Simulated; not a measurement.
# Mg3La3Tl3, a composed functional: a self-consistent calculation at fixed positions

Program: an electronic-structure code (development build), plane waves with its own PAW datasets. The cell is a crystal's, with a point defect. It was generated, and needn't be a real material.

## Input

Lengths are in Å, energies in eV and positions fractional. Keys for the starting density, mixing and convergence are left out.

```yaml
crystal:
  lattice:
    - [8.074738, -0.172196, -0.098583]
    - [-4.186496, 6.720308, -0.015937]
    - [-0.060293, -0.046065, 4.869386]
  atoms:
    - { symbol: Mg, position: [0.433617, 0.00437, 0.02252] }
    - { symbol: La, position: [0.58067, 0.588016, 0.978707] }
    - { symbol: La, position: [0.019851, 0.439757, 0.026334] }
    - { symbol: Mg, position: [0.749722, 0.016316, 0.513501] }
    - { symbol: La, position: [0.240025, 0.223557, 0.559845] }
    - { symbol: Mg, position: [0.011264, 0.782237, 0.493162] }
    - { symbol: Tl, position: [0.996163, 0.014259, 0.97985] }
    - { symbol: Tl, position: [0.691027, 0.333076, 0.549419] }
    - { symbol: Tl, position: [0.322698, 0.675194, 0.500376] }
kpoints:
  mp_grid: { grid: [2, 2, 2], shift: [0, 0, 0] }
magnetization:
  spin_polarized: false
scf:
  occupations: { method: gaussian, width: 0.0559 }
hamiltonian:
  pseudopotentials: { kind: paw }
  xc:
    exchange: pbe
    correlation: pbe
    exx: { coeff: 0.367, omega: 0.177 }
basis:
  ecutwfc: 420
```

## Result

The hybrid ran on the mesh above. Its free energy and density were then corrected to a 3×3×4 mesh, by adding the change that a PBE run showed between the two meshes.

- Free energy: -58892.3401 eV per cell, -6543.5933 eV per atom (its zero depends on the PAW datasets)
- Valence electrons: 102
- k-points at the start of the run: 8
- Spin: not polarised

Electrons near each atom are the smooth valence density's integral over a sphere (radii in Å: Mg 1.40, La 1.40, Tl 1.40). The spheres may overlap, only waves up to 11 Å⁻¹ are summed, and the values aren't ionic charges.

| Atom | Electrons |
|---|---|
| Mg 1 | 8.68 |
| La 2 | 8.12 |
| La 3 | 8.13 |
| Mg 4 | 8.88 |
| La 5 | 8.31 |
| Mg 6 | 8.89 |
| Tl 7 | 11.57 |
| Tl 8 | 11.45 |
| Tl 9 | 11.45 |

Long-wave Fourier components of the smooth valence density, as the integral over the cell of the density times exp(-iG·r), in electrons:

| h k l | d, Å | Re | Im |
|---|---|---|---|
| 1 -1 0 | 7.030 | -0.84 | 1.43 |
| 1 0 0 | 6.760 | 4.54 | -0.15 |
| 0 1 0 | 6.628 | 6.49 | -0.21 |
| 0 0 1 | 4.867 | -10.9 | 5.97 |
| 2 -1 0 | 4.034 | 14.0 | -2.45 |
| 1 -1 -1 | 4.023 | 6.51 | -3.38 |
| 1 0 -1 | 4.010 | 3.25 | -2.05 |
| 1 -1 1 | 3.981 | 8.74 | 4.76 |
| 0 1 -1 | 3.962 | 0.19 | -2.13 |
| 1 -2 0 | 3.950 | 10.7 | 1.36 |
| 1 0 1 | 3.893 | -1.05 | -3.53 |
| 0 1 1 | 3.886 | 8.51 | -2.59 |
| 1 1 0 | 3.805 | 13.5 | 3.03 |
| 2 -2 0 | 3.515 | 6.43 | -0.52 |

This state isn't known to be the ground state.
